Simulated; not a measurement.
# K3As2Se8, r2SCAN: a self-consistent calculation at fixed positions

Program: an electronic-structure code (development build), plane waves with its own PAW datasets. The cell is a known structure type with other elements put in, at an estimated volume. It was generated, and needn't be a real material.

## Input

Lengths are in Å, energies in eV and positions fractional. Keys for the starting density, mixing and convergence are left out.

```yaml
crystal:
  lattice:
    - [3.429341, 5.939791, 0.0]
    - [-3.429341, 5.939791, 0.0]
    - [0.0, -3.959857, 8.389411]
  atoms:
    - { symbol: K, position: [0.0, 0.0, 0.0] }
    - { symbol: K, position: [0.20584, 0.20584, 0.61752] }
    - { symbol: K, position: [0.79416, 0.79416, 0.38248] }
    - { symbol: As, position: [0.4069, 0.40691, 0.22071] }
    - { symbol: As, position: [0.5931, 0.59309, 0.77929] }
    - { symbol: Se, position: [0.2747, 0.7536, 0.303] }
    - { symbol: Se, position: [0.2747, 0.2747, 0.303] }
    - { symbol: Se, position: [0.7536, 0.2747, 0.303] }
    - { symbol: Se, position: [0.7253, 0.2464, 0.697] }
    - { symbol: Se, position: [0.2464, 0.7253, 0.697] }
    - { symbol: Se, position: [0.7253, 0.7253, 0.697] }
    - { symbol: Se, position: [0.32693, 0.32694, 0.9808] }
    - { symbol: Se, position: [0.67307, 0.67306, 0.0192] }
kpoints:
  mp_grid: { grid: [3, 3, 2], shift: [0.0, 0.0, 0.0] }
magnetization:
  spin_polarized: false
scf:
  occupations: { method: methfessel_paxton, width: 0.0154 }
  lower_state_search: "off"
hamiltonian:
  pseudopotentials: { kind: paw }
  xc: r2scan
basis:
  ecutwfc: 500
```

## Result

- Free energy: -58179.2597 eV per cell, -4475.3277 eV per atom (its zero depends on the PAW datasets)
- Energy extrapolated to zero smearing: -58179.2596 eV per cell
- Valence electrons: 185
- k-points at the start of the run: 8
- Spin: not polarised

Electrons near each atom are the smooth valence density's integral over a sphere (radii in Å: K 1.40, As 1.40, Se 1.40). The spheres may overlap, only waves up to 11 Å⁻¹ are summed, and the values aren't ionic charges.

| Atom | Electrons |
|---|---|
| K 1 | 7.84 |
| K 2 | 7.83 |
| K 3 | 7.83 |
| As 4 | 16.05 |
| As 5 | 16.05 |
| Se 6 | 15.41 |
| Se 7 | 15.41 |
| Se 8 | 15.41 |
| Se 9 | 15.41 |
| Se 10 | 15.41 |
| Se 11 | 15.41 |
| Se 12 | 15.39 |
| Se 13 | 15.39 |

Long-wave Fourier components of the smooth valence density, as its integral over the cell times exp(-iG·r), in electrons:

| h k l | d, Å | Re | Im |
|---|---|---|---|
| 0 0 1 | 8.389 | 1.72 | 0.00 |
| 0 1 0 | 5.781 | -31.9 | 0.00 |
| 1 1 -1 | 5.781 | -31.9 | 0.00 |
| 1 0 0 | 5.781 | -31.9 | 0.00 |
| 0 1 -1 | 5.372 | 17.6 | 0.00 |
| 1 1 0 | 5.372 | 17.6 | 0.00 |
| 1 0 -1 | 5.372 | 17.6 | 0.00 |
| 0 1 1 | 4.319 | -35.2 | 0.00 |
| 1 1 -2 | 4.319 | -35.3 | 0.00 |
| 1 0 1 | 4.319 | -35.2 | 0.00 |
| 0 0 2 | 4.195 | -50.3 | 0.00 |
| 1 1 1 | 3.840 | 14.2 | 0.00 |
| 0 1 -2 | 3.840 | 14.2 | 0.00 |
| 1 0 -2 | 3.840 | 14.2 | 0.00 |

This state isn't known to be the ground state.
